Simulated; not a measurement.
# Sr2F2Zn2P2LuBi2O4Br, PBE: a self-consistent calculation at fixed positions

Program: an electronic-structure code (development build), plane waves with its own PAW datasets. The cell is a stack of two films. It was generated, and needn't be a real material.

## Input

Lengths are in Å, energies in eV and positions fractional. Keys for the starting density, mixing and convergence are left out.

```yaml
crystal:
  lattice:
    - [3.896406, 0.004263, -0.006549]
    - [0.004263, 3.909766, -0.041694]
    - [-0.03105, -0.197669, 18.559282]
  atoms:
    - { symbol: Sr, position: [0.998541, 0.691598, 0.385471] }
    - { symbol: Sr, position: [0.422755, 0.149653, 0.035544] }
    - { symbol: F, position: [0.012595, 0.210253, 0.473636] }
    - { symbol: F, position: [0.456623, 0.681785, 0.464831] }
    - { symbol: Zn, position: [0.997129, 0.178483, 0.219621] }
    - { symbol: Zn, position: [0.470517, 0.689404, 0.212875] }
    - { symbol: P, position: [0.507523, 0.240399, 0.290382] }
    - { symbol: P, position: [0.974933, 0.701894, 0.13371] }
    - { symbol: Lu, position: [0.114499, 0.950169, 0.702281] }
    - { symbol: Bi, position: [0.678213, 0.447955, 0.568258] }
    - { symbol: Bi, position: [0.61413, 0.411586, 0.812004] }
    - { symbol: O, position: [0.617756, 0.964541, 0.632812] }
    - { symbol: O, position: [0.106979, 0.39675, 0.627757] }
    - { symbol: O, position: [0.556619, 0.901185, 0.764183] }
    - { symbol: O, position: [0.066429, 0.342825, 0.772733] }
    - { symbol: Br, position: [0.103693, 0.82968, 0.921801] }
kpoints:
  mp_grid: { grid: [5, 5, 1], shift: [0.0, 0.5, 0.0] }
magnetization:
  spin_polarized: false
scf:
  occupations: { method: fermi_dirac }
  lower_state_search: "off"
hamiltonian:
  pseudopotentials: { kind: paw }
  xc: pbe
basis:
  ecutwfc: 420
```

## Result

- Free energy: -61442.7009 eV per cell, -3840.1688 eV per atom (its zero depends on the PAW datasets)
- Energy extrapolated to zero smearing: -61442.6789 eV per cell
- Valence electrons: 154
- k-points at the start of the run: 13
- Spin: not polarised

Electrons near each atom are the smooth valence density's integral over a sphere (radii in Å: Sr 1.40, F 0.96, Zn 1.40, P 1.39, Lu 1.40, Bi 1.40, O 0.95, Br 1.40). The spheres may overlap, only waves up to 11 Å⁻¹ are summed, and the values aren't ionic charges.

| Atom | Electrons |
|---|---|
| Sr 1 | 8.08 |
| Sr 2 | 8.04 |
| F 3 | 6.70 |
| F 4 | 6.73 |
| Zn 5 | 11.54 |
| Zn 6 | 11.55 |
| P 7 | 4.72 |
| P 8 | 4.61 |
| Lu 9 | 23.28 |
| Bi 10 | 12.84 |
| Bi 11 | 13.12 |
| O 12 | 5.68 |
| O 13 | 5.74 |
| O 14 | 5.80 |
| O 15 | 5.89 |
| Br 16 | 6.16 |

Long-wave Fourier components of the smooth valence density, as its integral over the cell times exp(-iG·r), in electrons:

| h k l | d, Å | Re | Im |
|---|---|---|---|
| 0 0 1 | 18.556 | -20.4 | 24.3 |
| 0 0 2 | 9.278 | -32.3 | -19.4 |
| 0 0 3 | 6.185 | -5.95 | -5.38 |
| 0 0 4 | 4.639 | 21.4 | 17.1 |
| 0 1 0 | 3.909 | 5.58 | -1.35 |
| 1 0 0 | 3.896 | 7.45 | -6.17 |
| 0 1 -1 | 3.842 | 2.77 | -12.2 |
| 1 0 -1 | 3.816 | -9.71 | -9.76 |
| 1 0 1 | 3.811 | -6.00 | -0.06 |
| 0 1 1 | 3.809 | 9.81 | 8.03 |
| 0 0 5 | 3.711 | 16.2 | -11.7 |
| 0 1 -2 | 3.630 | -11.9 | 9.52 |
| 1 0 -2 | 3.597 | -5.80 | 10.3 |
| 1 0 2 | 3.588 | -12.4 | 3.85 |

This state isn't known to be the ground state.
